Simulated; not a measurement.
# Te4Sb2Ag2, r2SCAN: a self-consistent calculation at fixed positions

Program: an electronic-structure code (development build), plane waves with its own PAW datasets. The cell is strained, with displaced atoms. It was generated, and needn't be a real material.

## Input

Lengths are in Å, energies in eV and positions fractional. Keys for the starting density, mixing and convergence are left out.

```yaml
crystal:
  lattice:
    - [4.365457, -0.044044, -6.070413]
    - [0.001012, 4.357093, 0.031859]
    - [4.397903, 0.046068, 6.093356]
  atoms:
    - { symbol: Te, position: [0.001412, 0.996377, 0.007396] }
    - { symbol: Te, position: [0.503202, 0.996588, 0.498767] }
    - { symbol: Te, position: [0.998262, 0.504144, 0.496102] }
    - { symbol: Te, position: [0.49845, 0.502308, 0.002717] }
    - { symbol: Sb, position: [0.245756, 0.008641, 0.751024] }
    - { symbol: Sb, position: [0.754881, 0.991109, 0.255856] }
    - { symbol: Ag, position: [0.247023, 0.500065, 0.251027] }
    - { symbol: Ag, position: [0.753657, 0.490453, 0.754478] }
kpoints:
  mp_grid: { grid: [3, 4, 3], shift: [0.5, 0.0, 0.0] }
magnetization:
  spin_polarized: false
scf:
  occupations: { method: fermi_dirac }
  lower_state_search: "off"
hamiltonian:
  pseudopotentials: { kind: paw }
  xc: r2scan
basis:
  ecutwfc: 500
```

## Result

- Free energy: -56185.7103 eV per cell, -7023.2138 eV per atom (its zero depends on the PAW datasets)
- Energy extrapolated to zero smearing: -56185.6476 eV per cell
- Valence electrons: 132
- k-points at the start of the run: 19
- Spin: not polarised

Electrons near each atom are the smooth valence density's integral over a sphere (radii in Å: Te 1.40, Sb 1.40, Ag 1.40). The spheres may overlap, only waves up to 11 Å⁻¹ are summed, and the values aren't ionic charges.

| Atom | Electrons |
|---|---|
| Te 1 | 14.06 |
| Te 2 | 14.04 |
| Te 3 | 14.07 |
| Te 4 | 14.04 |
| Sb 5 | 12.90 |
| Sb 6 | 12.93 |
| Ag 7 | 17.90 |
| Ag 8 | 17.88 |

Long-wave Fourier components of the smooth valence density, as the integral over the cell of the density times exp(-iG·r), in electrons:

| h k l | d, Å | Re | Im |
|---|---|---|---|
| 0 0 1 | 7.128 | -0.03 | -1.36 |
| 1 0 0 | 7.092 | 1.47 | 0.17 |
| 1 0 -1 | 6.081 | 8.65 | -0.03 |
| 1 0 1 | 4.382 | -8.46 | -1.09 |
| 0 1 0 | 4.357 | -8.42 | 0.12 |
| 0 1 1 | 3.732 | 1.38 | -0.26 |
| 1 -1 0 | 3.726 | 0.25 | 0.02 |
| 0 1 -1 | 3.703 | -2.64 | -0.06 |
| 1 1 0 | 3.699 | -0.26 | 0.26 |
| 1 0 -2 | 3.687 | 0.03 | 0.42 |
| 2 0 -1 | 3.672 | 0.03 | 1.26 |
| 1 -1 -1 | 3.567 | -5.20 | 0.24 |
| 0 0 2 | 3.564 | -5.27 | 1.17 |
| 2 0 0 | 3.546 | -5.24 | 0.02 |

This state isn't known to be the ground state.
